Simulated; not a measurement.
# Pd4Ge4, r2SCAN with spin-orbit coupling: a self-consistent calculation at fixed positions

Program: an electronic-structure code (development build), plane waves with its own PAW datasets. The cell is strained, with displaced atoms. It was generated, and needn't be a real material.

## Input

Lengths are in Å, energies in eV and positions fractional. Keys for the starting density, mixing and convergence are left out.

```yaml
crystal:
  lattice:
    - [6.419971, 0.10873, 0.126648]
    - [0.100443, 5.733798, 0.095143]
    - [0.070436, 0.05728, 3.534447]
  atoms:
    - { symbol: Pd, position: [0.14149, 0.941458, 0.239133], spin: 1, spin_axis: [0.01992, 0.0162, 0.99967] }
    - { symbol: Pd, position: [0.801783, 0.016466, 0.759084], spin: 1, spin_axis: [0.01992, 0.0162, 0.99967] }
    - { symbol: Pd, position: [0.640394, 0.498645, 0.710967], spin: 1, spin_axis: [0.01992, 0.0162, 0.99967] }
    - { symbol: Pd, position: [0.342843, 0.533087, 0.244543], spin: 1, spin_axis: [0.01992, 0.0162, 0.99967] }
    - { symbol: Ge, position: [0.582573, 0.227972, 0.214786] }
    - { symbol: Ge, position: [0.395041, 0.785995, 0.812754] }
    - { symbol: Ge, position: [0.075221, 0.291519, 0.769429] }
    - { symbol: Ge, position: [0.934052, 0.681918, 0.234242] }
kpoints:
  mp_grid: { grid: [3, 3, 5], shift: [0.5, 0.5, 0.0] }
magnetization:
  noncollinear: true
  spin_orbit: true
scf:
  occupations: { method: fermi_dirac }
hamiltonian:
  pseudopotentials: { kind: paw_fr }
  xc: r2scan
basis:
  ecutwfc: 500
```

## Result

- Free energy: -45113.7649 eV per cell, -5639.2206 eV per atom (its zero depends on the PAW datasets)
- Energy extrapolated to zero smearing: -45113.7167 eV per cell
- Valence electrons: 128
- k-points at the start of the run: 45
- Spin: spinor wavefunctions, with every site's spin moment under 0.01 μB

Electrons near each atom are the smooth valence density's integral over a sphere (radii in Å: Pd 1.40, Ge 1.40). The spheres may overlap, only waves up to 11 Å⁻¹ are summed, and the values aren't ionic charges.

| Atom | Electrons |
|---|---|
| Pd 1 | 17.88 |
| Pd 2 | 17.48 |
| Pd 3 | 17.70 |
| Pd 4 | 17.95 |
| Ge 5 | 13.32 |
| Ge 6 | 13.72 |
| Ge 7 | 12.90 |
| Ge 8 | 13.48 |

Long-wave Fourier components of the smooth valence density, as its integral over the cell times exp(-iG·r), in electrons:

| h k l | d, Å | Re | Im |
|---|---|---|---|
| 1 0 0 | 6.413 | -1.99 | -0.36 |
| 0 1 0 | 5.729 | -4.64 | 6.31 |
| 1 1 0 | 4.346 | 31.1 | 4.41 |
| 1 -1 0 | 4.203 | 8.31 | 0.52 |
| 0 0 1 | 3.531 | 7.63 | -0.94 |
| 2 0 0 | 3.207 | 0.84 | -4.97 |
| 1 0 1 | 3.145 | -21.6 | -7.69 |
| 0 1 1 | 3.050 | 12.4 | 4.66 |
| 1 0 -1 | 3.044 | 19.9 | -0.39 |
| 0 1 -1 | 2.964 | -3.63 | -1.43 |
| 0 2 0 | 2.865 | 8.99 | 0.04 |
| 2 1 0 | 2.839 | -35.3 | -5.29 |
| 1 1 1 | 2.811 | 30.0 | -4.02 |
| 2 -1 0 | 2.759 | 20.2 | 0.20 |

This state isn't known to be the ground state.
